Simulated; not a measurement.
# Sb2Cl4Al3As3, PBE: a self-consistent calculation at fixed positions

Program: an electronic-structure code (development build), plane waves with its own PAW datasets. The cell is a stack of two films. It was generated, and needn't be a real material.

## Input

Lengths are in Å, energies in eV and positions fractional. Keys for the starting density, mixing and convergence are left out.

```yaml
crystal:
  lattice:
    - [4.511126, -0.039425, 0.038998]
    - [-2.289706, 3.757031, 0.07427]
    - [0.159108, 0.441753, 17.95112]
  atoms:
    - { symbol: Sb, position: [0.704022, 0.520272, 0.130553] }
    - { symbol: Sb, position: [0.022268, 0.204674, 0.399247] }
    - { symbol: Cl, position: [0.057396, 0.205135, 0.201893] }
    - { symbol: Cl, position: [0.331012, 0.883214, 0.470719] }
    - { symbol: Cl, position: [0.384165, 0.862678, 0.06298] }
    - { symbol: Cl, position: [0.686051, 0.552196, 0.336511] }
    - { symbol: Al, position: [0.665681, 0.29564, 0.608637] }
    - { symbol: Al, position: [0.993715, 0.93396, 0.75152] }
    - { symbol: Al, position: [0.29965, 0.613518, 0.90259] }
    - { symbol: As, position: [0.973704, 0.943107, 0.641766] }
    - { symbol: As, position: [0.325571, 0.626004, 0.782883] }
    - { symbol: As, position: [0.630483, 0.242256, 0.938247] }
kpoints:
  mp_grid: { grid: [5, 5, 1], shift: [0.0, 0.0, 0.5] }
magnetization:
  spin_polarized: false
scf:
  occupations: { method: fermi_dirac }
hamiltonian:
  pseudopotentials: { kind: paw }
  xc: pbe
basis:
  ecutwfc: 420
```

## Result

- Free energy: -33467.1377 eV per cell, -2788.9281 eV per atom (its zero depends on the PAW datasets)
- Energy extrapolated to zero smearing: -33467.0335 eV per cell
- Valence electrons: 112
- k-points at the start of the run: 13
- Spin: not polarised

Electrons near each atom are the smooth valence density's integral over a sphere (radii in Å: Sb 1.40, Cl 1.28, Al 1.40, As 1.40). The spheres may overlap, only waves up to 11 Å⁻¹ are summed, and the values aren't ionic charges.

| Atom | Electrons |
|---|---|
| Sb 1 | 12.77 |
| Sb 2 | 12.80 |
| Cl 3 | 6.16 |
| Cl 4 | 6.16 |
| Cl 5 | 6.20 |
| Cl 6 | 6.17 |
| Al 7 | 1.79 |
| Al 8 | 2.60 |
| Al 9 | 2.28 |
| As 10 | 14.42 |
| As 11 | 14.31 |
| As 12 | 14.00 |

Long-wave Fourier components of the smooth valence density, as its integral over the cell times exp(-iG·r), in electrons:

| h k l | d, Å | Re | Im |
|---|---|---|---|
| 0 0 1 | 17.932 | 3.85 | 2.13 |
| 0 0 2 | 8.966 | -1.58 | 0.96 |
| 0 0 3 | 5.977 | 2.42 | -16.1 |
| 0 0 4 | 4.483 | -21.3 | 15.6 |
| 1 -1 0 | 3.893 | 4.40 | 0.62 |
| 1 0 0 | 3.829 | 2.80 | 4.04 |
| 1 -1 -1 | 3.812 | -10.3 | -5.25 |
| 1 -1 1 | 3.796 | -23.8 | -17.2 |
| 1 0 1 | 3.776 | -12.5 | 6.01 |
| 0 1 0 | 3.733 | -0.95 | -4.09 |
| 1 0 -1 | 3.714 | -36.0 | 13.0 |
| 0 1 1 | 3.692 | -28.4 | 4.18 |
| 0 1 -1 | 3.619 | -2.72 | -10.6 |
| 0 0 5 | 3.586 | 10.8 | 10.6 |

This state isn't known to be the ground state.
